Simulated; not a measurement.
# Na2Au2F8, PBE: a self-consistent calculation at fixed positions

Program: an electronic-structure code (development build), plane waves with its own PAW datasets. The cell is a crystal's, with a point defect. It was generated, and needn't be a real material.

## Input

Lengths are in Å, energies in eV and positions fractional. Keys for the starting density, mixing and convergence are left out.

```yaml
crystal:
  lattice:
    - [0.000227, 5.642013, 0.008489]
    - [5.708068, 0.000227, 0.02166]
    - [2.833382, 2.812982, -5.393852]
  atoms:
    - { symbol: Na, position: [0.24302, 0.243651, 0.499504] }
    - { symbol: Au, position: [0.75598, 0.751544, 0.500308] }
    - { symbol: F, position: [0.774936, 0.279494, 0.762724] }
    - { symbol: F, position: [0.280095, 0.464831, 0.760671] }
    - { symbol: F, position: [0.453651, 0.958605, 0.758818] }
    - { symbol: F, position: [0.948432, 0.776237, 0.763588] }
    - { symbol: F, position: [0.718728, 0.546902, 0.238202] }
    - { symbol: F, position: [0.212268, 0.715686, 0.242588] }
    - { symbol: F, position: [0.038972, 0.229465, 0.232751] }
    - { symbol: F, position: [0.53818, 0.05052, 0.245099] }
    - { symbol: Au, position: [0.489885, 0.00378, 0.996624] }
    - { symbol: Na, position: [0.995312, 0.501808, 0.001048] }
kpoints:
  mp_grid: { grid: [4, 4, 4], shift: [0.5, 0.5, 0.0] }
magnetization:
  spin_polarized: false
scf:
  occupations: { method: gaussian, width: 0.0362 }
  lower_state_search: "off"
hamiltonian:
  pseudopotentials: { kind: paw }
  xc: pbe
basis:
  ecutwfc: 420
```

## Result

- Free energy: -35729.6248 eV per cell, -2977.4687 eV per atom (its zero depends on the PAW datasets)
- Energy extrapolated to zero smearing: -35729.6164 eV per cell
- Valence electrons: 112
- k-points at the start of the run: 32
- Spin: not polarised

Electrons near each atom are the smooth valence density's integral over a sphere (radii in Å: Na 1.40, Au 1.40, F 0.96). The spheres may overlap, only waves up to 11 Å⁻¹ are summed, and the values aren't ionic charges.

| Atom | Electrons |
|---|---|
| Na 1 | 8.18 |
| Au 2 | 17.20 |
| F 3 | 6.75 |
| F 4 | 6.60 |
| F 5 | 6.77 |
| F 6 | 6.60 |
| F 7 | 6.60 |
| F 8 | 6.73 |
| F 9 | 6.61 |
| F 10 | 6.70 |
| Au 11 | 18.78 |
| Na 12 | 10.34 |

Long-wave Fourier components of the smooth valence density, as the integral over the cell of the density times exp(-iG·r), in electrons:

| h k l | d, Å | Re | Im |
|---|---|---|---|
| 0 0 1 | 5.409 | 3.52 | 0.25 |
| 0 1 0 | 5.064 | 7.17 | 7.54 |
| 0 1 1 | 5.032 | 6.14 | -7.59 |
| 1 0 0 | 5.009 | -6.55 | 7.27 |
| 1 0 1 | 4.996 | -7.91 | -9.13 |
| 1 1 1 | 4.013 | -13.4 | -0.90 |
| 1 -1 0 | 4.013 | -13.7 | -2.32 |
| 1 1 0 | 3.234 | -39.8 | -0.01 |
| 1 -1 1 | 3.228 | -38.6 | -0.94 |
| 1 -1 -1 | 3.218 | -38.2 | -0.91 |
| 1 1 2 | 3.211 | -39.2 | -1.53 |
| 0 1 -1 | 3.059 | 4.85 | -6.15 |
| 1 0 -1 | 3.042 | -4.99 | -4.68 |
| 0 1 2 | 3.038 | 5.48 | 5.60 |

This state isn't known to be the ground state.
